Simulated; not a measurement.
# AuAg, r2SCAN: a self-consistent calculation at fixed positions

Program: an electronic-structure code (development build), plane waves with its own PAW datasets. The cell is a slab in vacuum. It was generated, and needn't be a real material.

## Input

Lengths are in Å, energies in eV and positions fractional. Keys for the starting density, mixing and convergence are left out.

```yaml
crystal:
  lattice:
    - [3.448893, 0.0, 0.0]
    - [0.102037, 3.410695, 0.0]
    - [0.0, 0.0, 18.62553807]
  atoms:
    - { symbol: Au, position: [0.507777, 0.471887, 0.54363735] }
    - { symbol: Ag, position: [0.969131, 0.995544, 0.45636266] }
kpoints:
  mp_grid: { grid: [5, 5, 1], shift: [0.5, 0.0, 0.0] }
magnetization:
  spin_polarized: false
scf:
  occupations: { method: fermi_dirac }
  lower_state_search: "off"
hamiltonian:
  pseudopotentials: { kind: paw }
  xc: r2scan
efield:
  axis: 3
  dipole_correction: true
basis:
  ecutwfc: 500
```

## Result

- Free energy: -20765.6283 eV per cell, -10382.8142 eV per atom (its zero depends on the PAW datasets)
- Energy extrapolated to zero smearing: -20765.6174 eV per cell
- Valence electrons: 38
- k-points at the start of the run: 13
- Spin: not polarised

Electrons near each atom are the smooth valence density's integral over a sphere (radii in Å: Au 1.40, Ag 1.40). The spheres may overlap, only waves up to 11 Å⁻¹ are summed, and the values aren't ionic charges.

| Atom | Electrons |
|---|---|
| Au 1 | 17.67 |
| Ag 2 | 17.86 |

Long-wave Fourier components of the smooth valence density, as its integral over the cell times exp(-iG·r), in electrons:

| h k l | d, Å | Re | Im |
|---|---|---|---|
| 0 0 1 | 18.625 | -36.1 | 0.01 |
| 0 0 2 | 9.313 | 30.8 | 0.03 |
| 0 0 3 | 6.208 | -23.2 | -0.17 |
| 0 0 4 | 4.656 | 14.4 | 0.39 |
| 0 0 5 | 3.725 | -5.75 | -0.65 |
| 1 0 0 | 3.447 | 0.45 | 3.32 |
| 0 1 0 | 3.411 | 0.93 | -1.91 |
| 1 0 1 | 3.390 | 0.08 | -10.2 |
| 1 0 -1 | 3.390 | -0.99 | 3.92 |
| 0 1 1 | 3.355 | -0.20 | -5.23 |
| 0 1 -1 | 3.355 | -1.61 | 8.87 |
| 1 0 2 | 3.233 | -0.56 | 16.0 |
| 1 0 -2 | 3.233 | 1.47 | -10.5 |
| 0 1 2 | 3.203 | -0.48 | 11.6 |

This state isn't known to be the ground state.
